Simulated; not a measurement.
# CN2OH4, r2SCAN: a self-consistent calculation at fixed positions

Program: an electronic-structure code (development build), plane waves with its own PAW datasets. The system is an isolated atom, molecule or cluster in a periodic box.

## Input

Lengths are in Å, energies in eV and positions fractional. Keys for the starting density, mixing and convergence are left out.

```yaml
crystal:
  lattice:
    - [10.9763, 0.0, 0.0]
    - [0.0, 11.324165, 0.0]
    - [0.0, 0.0, 11.777014]
  atoms:
    - { symbol: C, position: [0.44075514, 0.412575873, 0.430648395] }
    - { symbol: "N", position: [0.488441082, 0.505374147, 0.471306471] }
    - { symbol: "N", position: [0.458684702, 0.546415572, 0.580328775] }
    - { symbol: O, position: [0.551586398, 0.50366598, 0.650729898] }
    - { symbol: H, position: [0.459004862, 0.384365462, 0.349270102] }
    - { symbol: H, position: [0.374749148, 0.363237298, 0.484743726] }
    - { symbol: H, position: [0.47087042, 0.636762702, 0.58244842] }
    - { symbol: H, position: [0.625250852, 0.550438528, 0.634794149] }
kpoints:
  mp_grid: { grid: [1, 1, 1], shift: [0.0, 0.0, 0.0] }
magnetization:
  spin_polarized: false
scf:
  occupations: { method: fermi_dirac }
  lower_state_search: "off"
hamiltonian:
  pseudopotentials: { kind: paw }
  xc: r2scan
basis:
  ecutwfc: 500
```

## Result

- Free energy: -1649.7816 eV per cell, -206.2227 eV per atom (its zero depends on the PAW datasets)
- Energy extrapolated to zero smearing: -1649.7816 eV per cell
- Valence electrons: 24
- k-points at the start of the run: 1
- Spin: not polarised

Electrons near each atom are the smooth valence density's integral over a sphere (radii in Å: C 1.06, N 1.02, O 0.95, H 0.66). The spheres may overlap, only waves up to 11 Å⁻¹ are summed, and the values aren't ionic charges.

| Atom | Electrons |
|---|---|
| C 1 | 4.82 |
| N 2 | 5.51 |
| N 3 | 5.59 |
| O 4 | 5.96 |
| H 5 | 0.95 |
| H 6 | 0.85 |
| H 7 | 0.96 |
| H 8 | 1.02 |

Long-wave Fourier components of the smooth valence density, as its integral over the cell times exp(-iG·r), in electrons:

| h k l | d, Å | Re | Im |
|---|---|---|---|
| 0 0 1 | 11.777 | -18.9 | 4.99 |
| 0 1 0 | 11.324 | -21.6 | -0.70 |
| 1 0 0 | 10.976 | -21.9 | -1.57 |
| 0 1 1 | 8.163 | 14.5 | -4.41 |
| 0 1 -1 | 8.163 | 19.4 | 5.70 |
| 1 0 1 | 8.030 | 15.2 | -2.46 |
| 1 0 -1 | 8.030 | 19.3 | 6.58 |
| 1 1 0 | 7.881 | 18.8 | 1.41 |
| 1 -1 0 | 7.881 | 20.8 | 0.52 |
| 1 1 1 | 6.550 | -10.6 | 3.22 |
| 1 1 -1 | 6.550 | -18.8 | -7.00 |
| 1 -1 1 | 6.550 | -16.8 | 2.91 |
| 1 -1 -1 | 6.550 | -16.1 | -5.15 |
| 0 0 2 | 5.888 | 7.85 | -5.23 |

This state isn't known to be the ground state.
